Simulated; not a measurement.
# Mg2C2O5, PBE: a self-consistent calculation at fixed positions

Program: an electronic-structure code (development build), plane waves with its own PAW datasets. The cell is a crystal's, with a point defect. It was generated, and needn't be a real material.

## Input

Lengths are in Å, energies in eV and positions fractional. Keys for the starting density, mixing and convergence are left out.

```yaml
crystal:
  lattice:
    - [2.327536, 3.958006, 0.006962]
    - [-2.244783, 3.910228, 0.062845]
    - [-2.333066, 1.331256, 5.048943]
  atoms:
    - { symbol: Mg, position: [0.993009, 0.990991, 0.01328] }
    - { symbol: Mg, position: [0.512729, 0.972519, 0.503238] }
    - { symbol: C, position: [0.207297, 0.512519, 0.762675] }
    - { symbol: C, position: [0.74698, 0.505876, 0.234335] }
    - { symbol: O, position: [0.523575, 0.219736, 0.763232] }
    - { symbol: O, position: [0.242, 0.802081, 0.748379] }
    - { symbol: O, position: [0.951547, 0.50007, 0.755468] }
    - { symbol: O, position: [0.46529, 0.796732, 0.229671] }
    - { symbol: O, position: [0.749082, 0.22896, 0.257058] }
kpoints:
  mp_grid: { grid: [5, 5, 4], shift: [0.5, 0.5, 0.0] }
magnetization:
  spin_polarized: false
scf:
  occupations: { method: fermi_dirac }
  lower_state_search: "off"
hamiltonian:
  pseudopotentials: { kind: paw }
  xc: pbe
basis:
  ecutwfc: 420
```

## Result

- Free energy: -7188.3744 eV per cell, -798.7083 eV per atom (its zero depends on the PAW datasets)
- Energy extrapolated to zero smearing: -7188.3744 eV per cell
- Valence electrons: 58
- k-points at the start of the run: 51
- Spin: not polarised

Electrons near each atom are the smooth valence density's integral over a sphere (radii in Å: Mg 1.40, C 1.06, O 0.95). The spheres may overlap, only waves up to 11 Å⁻¹ are summed, and the values aren't ionic charges.

| Atom | Electrons |
|---|---|
| Mg 1 | 9.44 |
| Mg 2 | 9.46 |
| C 3 | 5.69 |
| C 4 | 5.47 |
| O 5 | 5.87 |
| O 6 | 5.91 |
| O 7 | 6.15 |
| O 8 | 5.99 |
| O 9 | 6.13 |

Long-wave Fourier components of the smooth valence density, as its integral over the cell times exp(-iG·r), in electrons:

| h k l | d, Å | Re | Im |
|---|---|---|---|
| 0 0 1 | 5.008 | 1.59 | 4.81 |
| 1 0 0 | 3.844 | -4.16 | 2.38 |
| 0 1 1 | 3.817 | -0.39 | -5.27 |
| 1 1 0 | 3.788 | 3.76 | -2.32 |
| 1 0 -1 | 3.541 | 3.00 | -4.89 |
| 1 1 1 | 3.510 | 3.51 | -4.43 |
| 0 1 0 | 3.430 | 9.77 | 1.67 |
| 0 1 2 | 2.752 | 19.7 | -0.04 |
| 1 0 1 | 2.718 | 22.0 | 3.43 |
| 1 1 -1 | 2.692 | 21.7 | 5.76 |
| 0 0 2 | 2.504 | -9.89 | -1.28 |
| 1 0 -2 | 2.414 | 3.08 | -0.03 |
| 1 1 2 | 2.409 | -4.98 | 1.03 |
| 0 1 -1 | 2.350 | -0.07 | 3.14 |

This state isn't known to be the ground state.
